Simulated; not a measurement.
# Sr2F2Cl2, BLYP: a self-consistent calculation at fixed positions

Program: an electronic-structure code (development build), plane waves with its own PAW datasets. The cell matches entry 9013892 of the Crystallography Open Database, at 0.986 times its volume per atom.

## Input

Lengths are in Å, energies in eV and positions fractional. Keys for the starting density, mixing and convergence are left out.

```yaml
crystal:
  lattice:
    - [4.106702, 0.0, 0.0]
    - [0.0, 4.106702, 0.0]
    - [0.0, 0.0, 6.925525]
  atoms:
    - { symbol: Sr, position: [0.25, 0.25, 0.2015] }
    - { symbol: Sr, position: [0.75, 0.75, 0.7985] }
    - { symbol: F, position: [0.75, 0.25, 0.0] }
    - { symbol: F, position: [0.25, 0.75, 0.0] }
    - { symbol: Cl, position: [0.25, 0.25, 0.6429] }
    - { symbol: Cl, position: [0.75, 0.75, 0.3571] }
kpoints:
  mp_grid: { grid: [5, 5, 3], shift: [0.0, 0.0, 0.0] }
magnetization:
  spin_polarized: false
scf:
  occupations: { method: methfessel_paxton, width: 0.0733 }
  lower_state_search: "off"
hamiltonian:
  pseudopotentials: { kind: paw }
  xc: blyp
basis:
  ecutwfc: 420
```

## Result

- Free energy: -10918.4380 eV per cell, -1819.7397 eV per atom (its zero depends on the PAW datasets)
- Energy extrapolated to zero smearing: -10918.4380 eV per cell
- Valence electrons: 48
- k-points at the start of the run: 12
- Spin: not polarised

Electrons near each atom are the smooth valence density's integral over a sphere (radii in Å: Sr 1.40, F 0.96, Cl 1.28). The spheres may overlap, only waves up to 11 Å⁻¹ are summed, and the values aren't ionic charges.

| Atom | Electrons |
|---|---|
| Sr 1 | 8.03 |
| Sr 2 | 8.03 |
| F 3 | 6.74 |
| F 4 | 6.74 |
| Cl 5 | 6.28 |
| Cl 6 | 6.28 |

Long-wave Fourier components of the smooth valence density, as its integral over the cell times exp(-iG·r), in electrons:

| h k l | d, Å | Re | Im |
|---|---|---|---|
| 0 0 1 | 6.926 | 10.7 | 0.00 |
| 0 1 1 | 3.532 | -3.70 | 0.00 |
| 0 1 -1 | 3.532 | 3.70 | 0.00 |
| 1 0 1 | 3.532 | -3.70 | 0.00 |
| 1 0 -1 | 3.532 | 3.70 | 0.00 |
| 0 0 2 | 3.463 | 1.09 | 0.00 |
| 1 1 0 | 2.904 | -4.88 | 0.00 |
| 1 -1 0 | 2.904 | 4.88 | 0.00 |
| 1 1 1 | 2.678 | 11.7 | 0.00 |
| 1 1 -1 | 2.678 | 11.7 | 0.00 |
| 1 -1 1 | 2.678 | -11.7 | 0.00 |
| 1 -1 -1 | 2.678 | -11.7 | 0.00 |
| 0 1 2 | 2.647 | -10.2 | 0.00 |
| 0 1 -2 | 2.647 | 10.2 | 0.00 |

This state isn't known to be the ground state.
